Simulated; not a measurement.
# Ga4Hf, r2SCAN +U: a self-consistent calculation at fixed positions

Program: an electronic-structure code (development build), plane waves with its own PAW datasets. The cell is a known structure type with other elements put in, then strained and with its atoms displaced. It was generated, and needn't be a real material.

## Input

Lengths are in Å, energies in eV and positions fractional. Keys for the starting density, mixing and convergence are left out.

```yaml
crystal:
  lattice:
    - [0.018331, 4.168233, -0.144831]
    - [4.108449, 0.018331, -0.048485]
    - [2.120859, 2.264952, -5.05026]
  atoms:
    - { symbol: Ga, position: [0.749678, 0.24923, 0.493989] }
    - { symbol: Ga, position: [0.249712, 0.755413, 0.511093] }
    - { symbol: Ga, position: [0.381844, 0.392108, 0.246676] }
    - { symbol: Ga, position: [0.637107, 0.632018, 0.741526] }
    - { symbol: Hf, position: [0.986437, 0.99303, 0.993905] }
kpoints:
  mp_grid: { grid: [5, 5, 4], shift: [0.5, 0.0, 0.5] }
magnetization:
  spin_polarized: false
scf:
  occupations: { method: fermi_dirac }
  lower_state_search: "off"
hamiltonian:
  pseudopotentials: { kind: paw }
  xc: r2scan
  hubbard:
    projectors: all-electron-ortho-atomic
    sites: [{ species: Hf, l: d, u_eff: 7.17 }]
basis:
  ecutwfc: 500
```

## Result

- Free energy: -30886.1795 eV per cell, -6177.2359 eV per atom (its zero depends on the PAW datasets)
- Energy extrapolated to zero smearing: -30886.1459 eV per cell
- Valence electrons: 78
- k-points at the start of the run: 50
- Spin: not polarised

Electrons near each atom are the smooth valence density's integral over a sphere (radii in Å: Ga 1.40, Hf 1.40). The spheres may overlap, only waves up to 11 Å⁻¹ are summed, and the values aren't ionic charges.

| Atom | Electrons |
|---|---|
| Ga 1 | 12.46 |
| Ga 2 | 12.47 |
| Ga 3 | 12.53 |
| Ga 4 | 12.59 |
| Hf 5 | 23.56 |

Eigenvalues of the Hubbard occupation matrices (for one spin):

- Hf 5 5d: 0.12 0.14 0.18 0.30 0.40

Long-wave Fourier components of the smooth valence density, as its integral over the cell times exp(-iG·r), in electrons:

| h k l | d, Å | Re | Im |
|---|---|---|---|
| 0 0 1 | 4.944 | -0.96 | 1.17 |
| 1 0 1 | 3.933 | 6.20 | 2.79 |
| 0 1 1 | 3.824 | 4.30 | 2.21 |
| 0 1 0 | 3.763 | 5.05 | 1.99 |
| 1 0 0 | 3.744 | 5.25 | 2.52 |
| 1 1 1 | 2.934 | 16.7 | 1.59 |
| 1 -1 0 | 2.912 | 16.9 | 0.70 |
| 1 0 2 | 2.675 | 26.1 | 2.81 |
| 0 1 2 | 2.600 | 30.1 | 1.75 |
| 1 1 2 | 2.599 | 31.0 | 2.50 |
| 1 -1 1 | 2.545 | 32.3 | 1.26 |
| 0 1 -1 | 2.542 | 27.2 | -1.22 |
| 1 0 -1 | 2.501 | 25.9 | -0.47 |
| 1 -1 -1 | 2.474 | 30.0 | 0.59 |

A later search on this cell and these settings reached a lower state, so the state above isn't the ground state.
